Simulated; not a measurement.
# Ba2, r2SCAN: a self-consistent calculation at fixed positions

Program: an electronic-structure code (development build), plane waves with its own PAW datasets. The cell is strained, with displaced atoms. It was generated, and needn't be a real material.

## Input

Lengths are in Å, energies in eV and positions fractional. Keys for the starting density, mixing and convergence are left out.

```yaml
crystal:
  lattice:
    - [0.039086, 4.86015, 4.961788]
    - [2.380441, -2.436081, 2.506443]
    - [2.786073, 2.65844, -2.689716]
  atoms:
    - { symbol: Ba, position: [0.959391, 0.894108, 0.891882] }
    - { symbol: Ba, position: [0.492713, 0.549907, 0.598979] }
kpoints:
  mp_grid: { grid: [3, 5, 4], shift: [0.5, 0.0, 0.0] }
magnetization:
  spin_polarized: false
scf:
  occupations: { method: fermi_dirac, width: 0.0647 }
  lower_state_search: "off"
hamiltonian:
  pseudopotentials: { kind: paw }
  xc: r2scan
basis:
  ecutwfc: 500
```

## Result

- Free energy: -11928.5500 eV per cell, -5964.2750 eV per atom (its zero depends on the PAW datasets)
- Energy extrapolated to zero smearing: -11928.5308 eV per cell
- Valence electrons: 20
- k-points at the start of the run: 31
- Spin: not polarised

Electrons near each atom are the smooth valence density's integral over a sphere (radii in Å: Ba 1.40). The spheres may overlap, only waves up to 11 Å⁻¹ are summed, and the values aren't ionic charges.

| Atom | Electrons |
|---|---|
| Ba 1 | 7.33 |
| Ba 2 | 7.33 |

Long-wave Fourier components of the smooth valence density, as its integral over the cell times exp(-iG·r), in electrons:

| h k l | d, Å | Re | Im |
|---|---|---|---|
| 1 0 0 | 6.944 | -0.25 | 1.64 |
| 0 0 1 | 4.432 | -0.19 | 6.77 |
| 0 1 0 | 3.989 | -0.81 | 4.56 |
| 1 0 -1 | 3.739 | 7.92 | 0.97 |
| 1 0 1 | 3.732 | 6.65 | 1.21 |
| 0 1 -1 | 3.621 | 8.73 | 1.29 |
| 1 1 0 | 3.491 | 6.69 | 2.27 |
| 2 0 0 | 3.472 | 7.81 | 2.42 |
| 1 -1 0 | 3.427 | 7.72 | -0.20 |
| 1 1 -1 | 3.239 | 0.13 | -0.42 |
| 1 -1 1 | 3.183 | -0.01 | 1.93 |
| 2 0 -1 | 2.736 | 0.67 | -2.38 |
| 2 0 1 | 2.730 | -1.39 | 4.07 |
| 2 1 0 | 2.647 | -1.58 | 3.05 |

This state isn't known to be the ground state.
